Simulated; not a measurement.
# SnSe3SCu2Hg, r2SCAN: a self-consistent calculation at fixed positions

Program: an electronic-structure code (development build), plane waves with its own PAW datasets. The cell is a crystal's, with a point defect. It was generated, and needn't be a real material.

## Input

Lengths are in Å, energies in eV and positions fractional. Keys for the starting density, mixing and convergence are left out.

```yaml
crystal:
  lattice:
    - [0.050548, 5.721799, -0.090859]
    - [5.665738, 0.050548, -0.034118]
    - [2.89156, 2.975164, -5.517812]
  atoms:
    - { symbol: Sn, position: [0.511334, 0.52732, 0.965922] }
    - { symbol: Se, position: [0.364791, 0.383735, 0.714711] }
    - { symbol: Se, position: [0.605818, 0.102062, 0.27182] }
    - { symbol: Se, position: [0.885702, 0.854318, 0.691565] }
    - { symbol: S, position: [0.097342, 0.61829, 0.254264] }
    - { symbol: Cu, position: [0.775613, 0.262812, 0.49396] }
    - { symbol: Cu, position: [0.330647, 0.778904, 0.450893] }
    - { symbol: Hg, position: [0.031116, 0.021063, 0.997205] }
kpoints:
  mp_grid: { grid: [4, 4, 4], shift: [0.0, 0.5, 0.0] }
magnetization:
  spin_polarized: false
scf:
  occupations: { method: methfessel_paxton, width: 0.1985 }
  lower_state_search: "off"
hamiltonian:
  pseudopotentials: { kind: paw }
  xc: r2scan
basis:
  ecutwfc: 500
```

## Result

- Free energy: -50469.1384 eV per cell, -6308.6423 eV per atom (its zero depends on the PAW datasets)
- Energy extrapolated to zero smearing: -50469.1384 eV per cell
- Valence electrons: 126
- k-points at the start of the run: 32
- Spin: not polarised

Electrons near each atom are the smooth valence density's integral over a sphere (radii in Å: Sn 1.40, Se 1.40, S 1.32, Cu 1.40, Hg 1.40). The spheres may overlap, only waves up to 11 Å⁻¹ are summed, and the values aren't ionic charges.

| Atom | Electrons |
|---|---|
| Sn 1 | 12.37 |
| Se 2 | 15.46 |
| Se 3 | 15.64 |
| Se 4 | 15.32 |
| S 5 | 5.48 |
| Cu 6 | 18.70 |
| Cu 7 | 19.19 |
| Hg 8 | 18.89 |

Long-wave Fourier components of the smooth valence density, as its integral over the cell times exp(-iG·r), in electrons:

| h k l | d, Å | Re | Im |
|---|---|---|---|
| 0 0 1 | 5.453 | -15.8 | 5.00 |
| 1 0 1 | 5.133 | 13.8 | 1.05 |
| 0 1 1 | 5.051 | -0.19 | -12.9 |
| 0 1 0 | 5.003 | 13.1 | -3.98 |
| 1 0 0 | 4.999 | -6.13 | 4.17 |
| 1 1 1 | 4.060 | -14.3 | -1.48 |
| 1 -1 0 | 3.990 | 1.89 | 5.32 |
| 1 1 2 | 3.306 | 65.3 | -38.9 |
| 1 -1 1 | 3.242 | 47.3 | 37.5 |
| 1 1 0 | 3.209 | 42.4 | 17.1 |
| 1 -1 -1 | 3.199 | 43.0 | -47.7 |
| 1 0 2 | 3.113 | 13.9 | -12.5 |
| 0 1 2 | 3.076 | -1.28 | 1.27 |
| 0 1 -1 | 3.043 | 3.72 | 10.6 |

This state isn't known to be the ground state.
